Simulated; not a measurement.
# Pb6Tb2, PBEsol: a self-consistent calculation at fixed positions

Program: an electronic-structure code (development build), plane waves with its own PAW datasets. The cell is strained, with displaced atoms. It was generated, and needn't be a real material.

## Input

Lengths are in Å, energies in eV and positions fractional. Keys for the starting density, mixing and convergence are left out.

```yaml
crystal:
  lattice:
    - [9.710888, 0.000844, -0.037928]
    - [0.000422, 4.806544, 0.013117]
    - [-0.018964, 0.013117, 4.755998]
  atoms:
    - { symbol: Pb, position: [0.979921, 0.522676, 0.432008] }
    - { symbol: Pb, position: [0.534255, 0.461328, 0.527274] }
    - { symbol: Pb, position: [0.257451, 0.933913, 0.433972] }
    - { symbol: Pb, position: [0.751187, 0.935725, 0.575006] }
    - { symbol: Pb, position: [0.259166, 0.555818, 0.030003] }
    - { symbol: Pb, position: [0.791016, 0.481171, 0.006427] }
    - { symbol: Tb, position: [0.008579, 0.991123, 0.963837] }
    - { symbol: Tb, position: [0.465744, 0.963645, 0.99015] }
kpoints:
  mp_grid: { grid: [2, 4, 4], shift: [0.5, 0.5, 0.5] }
magnetization:
  spin_polarized: false
scf:
  occupations: { method: fermi_dirac, width: 0.0624 }
  lower_state_search: "off"
hamiltonian:
  pseudopotentials: { kind: paw }
  xc: pbesol
basis:
  ecutwfc: 420
```

## Result

- Free energy: -90194.3637 eV per cell, -11274.2955 eV per atom (its zero depends on the PAW datasets)
- Energy extrapolated to zero smearing: -90193.8962 eV per cell
- Valence electrons: 122
- k-points at the start of the run: 16
- Spin: not polarised

Electrons near each atom are the smooth valence density's integral over a sphere (radii in Å: Pb 1.40, Tb 1.40). The spheres may overlap, only waves up to 11 Å⁻¹ are summed, and the values aren't ionic charges.

| Atom | Electrons |
|---|---|
| Pb 1 | 12.18 |
| Pb 2 | 12.05 |
| Pb 3 | 12.22 |
| Pb 4 | 12.13 |
| Pb 5 | 12.23 |
| Pb 6 | 12.18 |
| Tb 7 | 16.92 |
| Tb 8 | 16.95 |

Long-wave Fourier components of the smooth valence density, as its integral over the cell times exp(-iG·r), in electrons:

| h k l | d, Å | Re | Im |
|---|---|---|---|
| 1 0 0 | 9.711 | 2.65 | -0.79 |
| 2 0 0 | 4.855 | 7.74 | 10.7 |
| 0 1 0 | 4.806 | 8.00 | 14.1 |
| 0 0 1 | 4.756 | 11.6 | -0.10 |
| 1 1 0 | 4.308 | 3.78 | -6.62 |
| 1 -1 0 | 4.307 | -7.80 | -8.01 |
| 1 0 -1 | 4.285 | 12.4 | -3.86 |
| 1 0 1 | 4.258 | -6.59 | -10.1 |
| 2 1 0 | 3.416 | 5.43 | -5.05 |
| 2 -1 0 | 3.416 | 10.5 | 7.06 |
| 2 0 -1 | 3.411 | 6.33 | 6.98 |
| 0 1 1 | 3.390 | 11.0 | 8.19 |
| 2 0 1 | 3.384 | 10.4 | 12.7 |
| 0 1 -1 | 3.371 | 9.23 | -7.53 |

This state isn't known to be the ground state.
